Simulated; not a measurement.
# Cs2Cl6Re, a composed functional: a self-consistent calculation at fixed positions

Program: an electronic-structure code (development build), plane waves with its own PAW datasets. The cell is strained, with displaced atoms. It was generated, and needn't be a real material.

## Input

Lengths are in Å, energies in eV and positions fractional. Keys for the starting density, mixing and convergence are left out.

```yaml
crystal:
  lattice:
    - [0.073566, 5.201246, 5.081158]
    - [5.188581, -0.022389, 5.177113]
    - [5.12747, 5.236089, 0.038722]
  atoms:
    - { symbol: Cs, position: [0.265532, 0.243032, 0.251447] }
    - { symbol: Cs, position: [0.797502, 0.734933, 0.72523] }
    - { symbol: Cl, position: [0.775045, 0.239285, 0.250972] }
    - { symbol: Cl, position: [0.191268, 0.785851, 0.213079] }
    - { symbol: Cl, position: [0.222806, 0.786614, 0.767033] }
    - { symbol: Cl, position: [0.759235, 0.265921, 0.764972] }
    - { symbol: Cl, position: [0.256898, 0.224744, 0.775866] }
    - { symbol: Cl, position: [0.750212, 0.746055, 0.22676] }
    - { symbol: Re, position: [0.978832, 0.014455, 0.021667] }
kpoints:
  mp_grid: { grid: [3, 3, 3], shift: [0.0, 0.0, 0.0] }
magnetization:
  spin_polarized: false
scf:
  occupations: { method: fermi_dirac }
  lower_state_search: "off"
hamiltonian:
  pseudopotentials: { kind: paw }
  xc: { exchange: { b88: 0.53, pbe: 0.47 }, correlation: lda }
basis:
  ecutwfc: 420
```

## Result

- Free energy: -29077.2791 eV per cell, -3230.8088 eV per atom (its zero depends on the PAW datasets)
- Energy extrapolated to zero smearing: -29077.0921 eV per cell
- Valence electrons: 75
- k-points at the start of the run: 14
- Spin: not polarised

Electrons near each atom are the smooth valence density's integral over a sphere (radii in Å: Cs 1.40, Cl 1.28, Re 1.40). The spheres may overlap, only waves up to 11 Å⁻¹ are summed, and the values aren't ionic charges.

| Atom | Electrons |
|---|---|
| Cs 1 | 6.71 |
| Cs 2 | 6.71 |
| Cl 3 | 6.28 |
| Cl 4 | 6.45 |
| Cl 5 | 6.25 |
| Cl 6 | 6.24 |
| Cl 7 | 6.23 |
| Cl 8 | 6.21 |
| Re 9 | 13.59 |

Long-wave Fourier components of the smooth valence density, as the integral over the cell of the density times exp(-iG·r), in electrons:

| h k l | d, Å | Re | Im |
|---|---|---|---|
| 0 1 0 | 6.020 | 15.4 | -1.37 |
| 1 1 1 | 5.985 | 15.3 | -0.93 |
| 0 0 1 | 5.923 | 15.6 | -1.54 |
| 1 0 0 | 5.870 | 17.7 | 1.84 |
| 1 0 1 | 5.230 | 12.1 | -1.76 |
| 0 1 1 | 5.120 | 11.1 | -2.95 |
| 1 1 0 | 5.108 | 11.0 | 0.31 |
| 0 1 -1 | 3.675 | 9.79 | 1.32 |
| 1 2 1 | 3.665 | 9.02 | -2.09 |
| 1 1 2 | 3.663 | 9.77 | -0.99 |
| 1 -1 0 | 3.654 | 9.67 | -4.48 |
| 2 1 1 | 3.634 | 10.0 | -4.78 |
| 1 0 -1 | 3.570 | 8.29 | 0.73 |
| 1 -1 1 | 3.156 | 9.57 | -0.78 |

This state isn't known to be the ground state.
